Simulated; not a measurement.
# O4Na2Mn2, r2SCAN +U: a self-consistent calculation at fixed positions

Program: an electronic-structure code (development build), plane waves with its own PAW datasets. The cell matches entry 1527537 of the Crystallography Open Database, at 1.028 times its volume per atom.

## Input

Lengths are in Å, energies in eV and positions fractional. Keys for the starting density, mixing and convergence are left out.

```yaml
crystal:
  lattice:
    - [2.88557921, 0.0, 0.0]
    - [0.0, 6.39692236, 0.0]
    - [0.0, 0.0, 4.82948461]
  atoms:
    - { symbol: O, position: [0.25, 0.172, 0.75] }
    - { symbol: O, position: [0.75, 0.828, 0.25] }
    - { symbol: Na, position: [0.25, 0.133, 0.25] }
    - { symbol: Na, position: [0.75, 0.867, 0.75] }
    - { symbol: O, position: [0.25, 0.582, 0.75] }
    - { symbol: O, position: [0.75, 0.418, 0.25] }
    - { symbol: Mn, position: [0.25, 0.6265, 0.25] }
    - { symbol: Mn, position: [0.75, 0.3735, 0.75] }
kpoints:
  mp_grid: { grid: [6, 3, 4], shift: [0.5, 0.5, 0.0] }
magnetization:
  spin_polarized: true
scf:
  occupations: { method: fermi_dirac }
hamiltonian:
  pseudopotentials: { kind: paw }
  xc: r2scan
  hubbard:
    projectors: all-electron-ortho-atomic
    sites: [{ species: Mn, l: d, u: 6.14, j: 0.51 }]
total_charge: -1
basis:
  ecutwfc: 500
```

## Result

- Free energy: -13051.7601 eV per cell, -1631.4700 eV per atom (its zero depends on the PAW datasets)
- Energy extrapolated to zero smearing: -13051.7302 eV per cell
- Valence electrons: 73
- k-points at the start of the run: 36 (the crystal's symmetry wasn't imposed)
- Spin: collinear
- Total spin moment of the cell: about 0.0 μB

Electrons near each atom are the smooth valence density's integral over a sphere (radii in Å: O 0.95, Na 1.40, Mn 1.40). The spheres may overlap, only waves up to 11 Å⁻¹ are summed, and the values aren't ionic charges. The spin moments are the program's own, from other spheres that don't overlap.

| Atom | Electrons | Spin moment, μB |
|---|---|---|
| O 1 | 5.80 | -0.04 |
| O 2 | 5.80 | 0.04 |
| Na 3 | 8.56 | 0.00 |
| Na 4 | 8.56 | 0.00 |
| O 5 | 5.81 | -0.10 |
| O 6 | 5.81 | 0.10 |
| Mn 7 | 14.98 | -3.80 |
| Mn 8 | 14.98 | 3.80 |

Long-wave Fourier components of the smooth valence density, as its integral over the cell times exp(-iG·r), in electrons:

| h k l | d, Å | Re | Im |
|---|---|---|---|
| 0 1 0 | 6.397 | -12.5 | 0.00 |
| 0 1 1 | 3.854 | 9.83 | 0.00 |
| 0 1 -1 | 3.854 | -9.83 | 0.00 |
| 0 2 0 | 3.199 | -2.21 | 0.00 |
| 0 2 1 | 2.667 | -17.5 | 0.00 |
| 0 2 -1 | 2.667 | 17.5 | 0.00 |
| 1 1 0 | 2.630 | 0.92 | 0.00 |
| 1 -1 0 | 2.630 | -0.92 | 0.00 |
| 1 0 1 | 2.477 | -14.6 | 0.00 |
| 1 0 -1 | 2.477 | 14.6 | 0.00 |
| 0 0 2 | 2.415 | -45.3 | 0.00 |
| 1 1 1 | 2.310 | 1.27 | 0.00 |
| 1 1 -1 | 2.310 | -1.27 | 0.00 |
| 1 -1 1 | 2.310 | 1.27 | 0.00 |

This state isn't known to be the ground state.
